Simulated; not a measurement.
# Rh4O8Mg2, PBE: a self-consistent calculation at fixed positions

Program: an electronic-structure code (development build), plane waves with its own PAW datasets. The cell is strained, with displaced atoms. It was generated, and needn't be a real material.

## Input

Lengths are in Å, energies in eV and positions fractional. Keys for the starting density, mixing and convergence are left out.

```yaml
crystal:
  lattice:
    - [-0.088114, 4.257639, 4.599984]
    - [4.041081, 0.157176, 4.354694]
    - [4.278413, 4.249681, -0.080156]
  atoms:
    - { symbol: Rh, position: [0.639311, 0.612106, 0.623672] }
    - { symbol: Rh, position: [0.140163, 0.63561, 0.624861] }
    - { symbol: Rh, position: [0.630788, 0.638576, 0.097841] }
    - { symbol: Rh, position: [0.610562, 0.132761, 0.637364] }
    - { symbol: O, position: [0.380666, 0.393759, 0.36586] }
    - { symbol: O, position: [0.410962, 0.874656, 0.846173] }
    - { symbol: O, position: [0.377208, 0.363735, 0.866493] }
    - { symbol: O, position: [0.882642, 0.380702, 0.866005] }
    - { symbol: O, position: [0.869862, 0.377768, 0.379189] }
    - { symbol: O, position: [0.86405, 0.897166, 0.838235] }
    - { symbol: O, position: [0.3562, 0.874036, 0.359581] }
    - { symbol: O, position: [0.857761, 0.868422, 0.388784] }
    - { symbol: Mg, position: [0.014727, 0.982227, 0.017454] }
    - { symbol: Mg, position: [0.254407, 0.252357, 0.245647] }
kpoints:
  mp_grid: { grid: [4, 4, 4], shift: [0.5, 0.5, 0.5] }
magnetization:
  spin_polarized: false
scf:
  occupations: { method: fermi_dirac }
  lower_state_search: "off"
hamiltonian:
  pseudopotentials: { kind: paw }
  xc: pbe
basis:
  ecutwfc: 420
```

## Result

- Free energy: -33993.9463 eV per cell, -2428.1390 eV per atom (its zero depends on the PAW datasets)
- Energy extrapolated to zero smearing: -33993.9236 eV per cell
- Valence electrons: 136
- k-points at the start of the run: 32
- Spin: not polarised

Electrons near each atom are the smooth valence density's integral over a sphere (radii in Å: Rh 1.40, O 0.95, Mg 1.40). The spheres may overlap, only waves up to 11 Å⁻¹ are summed, and the values aren't ionic charges.

| Atom | Electrons |
|---|---|
| Rh 1 | 16.40 |
| Rh 2 | 16.46 |
| Rh 3 | 16.40 |
| Rh 4 | 16.76 |
| O 5 | 5.66 |
| O 6 | 5.72 |
| O 7 | 5.73 |
| O 8 | 5.68 |
| O 9 | 5.65 |
| O 10 | 5.72 |
| O 11 | 5.68 |
| O 12 | 5.64 |
| Mg 13 | 9.76 |
| Mg 14 | 10.24 |

Long-wave Fourier components of the smooth valence density, as its integral over the cell times exp(-iG·r), in electrons:

| h k l | d, Å | Re | Im |
|---|---|---|---|
| 0 0 1 | 5.071 | -11.1 | 14.7 |
| 1 0 0 | 5.069 | -13.4 | 11.4 |
| 1 1 1 | 4.953 | -14.7 | -12.9 |
| 0 1 0 | 4.711 | -11.1 | 12.2 |
| 1 1 0 | 4.505 | -0.96 | 0.41 |
| 0 1 1 | 4.193 | 0.98 | -0.25 |
| 1 0 1 | 4.171 | -4.27 | -2.00 |
| 1 0 -1 | 3.192 | 14.9 | 3.32 |
| 2 1 1 | 3.123 | 14.7 | 6.01 |
| 1 1 2 | 3.014 | 14.3 | -6.84 |
| 0 1 -1 | 3.001 | 14.0 | 0.71 |
| 1 2 1 | 2.960 | 14.0 | -1.70 |
| 1 -1 0 | 2.903 | 13.9 | -2.35 |
| 2 1 0 | 2.760 | 25.0 | 14.3 |

This state isn't known to be the ground state.
